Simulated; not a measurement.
# O3CoNd, PBE: a self-consistent calculation at fixed positions

Program: an electronic-structure code (development build), plane waves with its own PAW datasets. The cell is strained, with displaced atoms. It was generated, and needn't be a real material.

## Input

Lengths are in Å, energies in eV and positions fractional. Keys for the starting density, mixing and convergence are left out.

```yaml
crystal:
  lattice:
    - [3.548577, -0.099995, 0.038623]
    - [-0.099995, 3.815222, -0.003145]
    - [0.038623, -0.003145, 3.862822]
  atoms:
    - { symbol: O, position: [0.520058, 0.522026, 0.993745] }
    - { symbol: O, position: [0.013075, 0.533218, 0.461729] }
    - { symbol: O, position: [0.514245, 0.963794, 0.484478] }
    - { symbol: Co, position: [0.498085, 0.512701, 0.516399] }
    - { symbol: Nd, position: [0.003925, 0.008403, 0.988656] }
kpoints:
  mp_grid: { grid: [5, 5, 5], shift: [0.5, 0.5, 0.5] }
magnetization:
  spin_polarized: false
scf:
  occupations: { method: fermi_dirac }
  lower_state_search: "off"
hamiltonian:
  pseudopotentials: { kind: paw }
  xc: pbe
basis:
  ecutwfc: 420
```

## Result

- Free energy: -14160.1744 eV per cell, -2832.0349 eV per atom (its zero depends on the PAW datasets)
- Energy extrapolated to zero smearing: -14159.8757 eV per cell
- Valence electrons: 49
- k-points at the start of the run: 63
- Spin: not polarised

Electrons near each atom are the smooth valence density's integral over a sphere (radii in Å: O 0.95, Co 1.39, Nd 1.40). The spheres may overlap, only waves up to 11 Å⁻¹ are summed, and the values aren't ionic charges.

| Atom | Electrons |
|---|---|
| O 1 | 5.71 |
| O 2 | 5.78 |
| O 3 | 5.75 |
| Co 4 | 18.66 |
| Nd 5 | 11.48 |

Long-wave Fourier components of the smooth valence density, as the integral over the cell of the density times exp(-iG·r), in electrons:

| h k l | d, Å | Re | Im |
|---|---|---|---|
| 0 0 1 | 3.862 | -10.2 | 0.52 |
| 0 1 0 | 3.811 | -10.4 | 3.54 |
| 1 0 0 | 3.544 | -10.4 | 0.30 |
| 0 1 -1 | 2.714 | 13.0 | -2.03 |
| 0 1 1 | 2.712 | 13.4 | -2.84 |
| 1 -1 0 | 2.669 | 13.3 | 2.05 |
| 1 0 1 | 2.639 | 13.0 | -1.09 |
| 1 0 -1 | 2.585 | 12.8 | 2.04 |
| 1 1 0 | 2.528 | 12.5 | -1.59 |
| 1 -1 1 | 2.212 | 3.59 | 1.20 |
| 1 -1 -1 | 2.179 | 3.63 | -4.04 |
| 1 1 1 | 2.129 | 3.41 | 1.58 |
| 1 1 -1 | 2.101 | 2.63 | -3.39 |
| 0 0 2 | 1.931 | 20.1 | 0.61 |

This state isn't known to be the ground state. Spin polarisation was switched off, and a magnetic state may lie much lower.
